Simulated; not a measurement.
# ZrC, PBE: a self-consistent calculation at fixed positions

Program: an electronic-structure code (development build), plane waves with its own PAW datasets. The cell is strained, with displaced atoms. It was generated, and needn't be a real material.

## Input

Lengths are in Å, energies in eV and positions fractional. Keys for the starting density, mixing and convergence are left out.

```yaml
crystal:
  lattice:
    - [0.017282, 2.38202, 2.427281]
    - [2.40025, -0.002797, 2.44736]
    - [2.372547, 2.374395, 0.024906]
  atoms:
    - { symbol: Zr, position: [0.996219, 0.011736, 0.988038] }
    - { symbol: C, position: [0.52449, 0.510373, 0.493909] }
kpoints:
  mp_grid: { grid: [6, 6, 7], shift: [0.5, 0.0, 0.0] }
magnetization:
  spin_polarized: false
scf:
  occupations: { method: fermi_dirac }
  lower_state_search: "off"
hamiltonian:
  pseudopotentials: { kind: paw }
  xc: pbe
basis:
  ecutwfc: 420
```

## Result

- Free energy: -4436.4183 eV per cell, -2218.2091 eV per atom (its zero depends on the PAW datasets)
- Energy extrapolated to zero smearing: -4436.4136 eV per cell
- Valence electrons: 16
- k-points at the start of the run: 126
- Spin: not polarised

Electrons near each atom are the smooth valence density's integral over a sphere (radii in Å: Zr 1.40, C 1.06). The spheres may overlap, only waves up to 11 Å⁻¹ are summed, and the values aren't ionic charges.

| Atom | Electrons |
|---|---|
| Zr 1 | 10.15 |
| C 2 | 3.76 |

Long-wave Fourier components of the smooth valence density, as its integral over the cell times exp(-iG·r), in electrons:

| h k l | d, Å | Re | Im |
|---|---|---|---|
| 0 1 0 | 2.783 | 3.16 | -0.25 |
| 1 1 1 | 2.779 | 3.19 | 0.55 |
| 1 0 0 | 2.753 | 3.15 | 0.47 |
| 0 0 1 | 2.741 | 3.10 | 0.32 |
| 1 1 0 | 2.425 | 6.20 | -0.63 |
| 1 0 1 | 2.380 | 6.00 | 0.20 |
| 0 1 1 | 2.377 | 6.04 | -0.04 |
| 1 2 1 | 1.714 | 2.88 | -0.28 |
| 2 1 1 | 1.700 | 2.80 | -0.13 |
| 0 1 -1 | 1.696 | 2.79 | -0.38 |
| 1 -1 0 | 1.686 | 2.75 | 0.14 |
| 1 0 -1 | 1.682 | 2.74 | -0.24 |
| 1 1 2 | 1.678 | 2.70 | 0.11 |
| 2 2 1 | 1.465 | 1.00 | 0.11 |

This state isn't known to be the ground state.
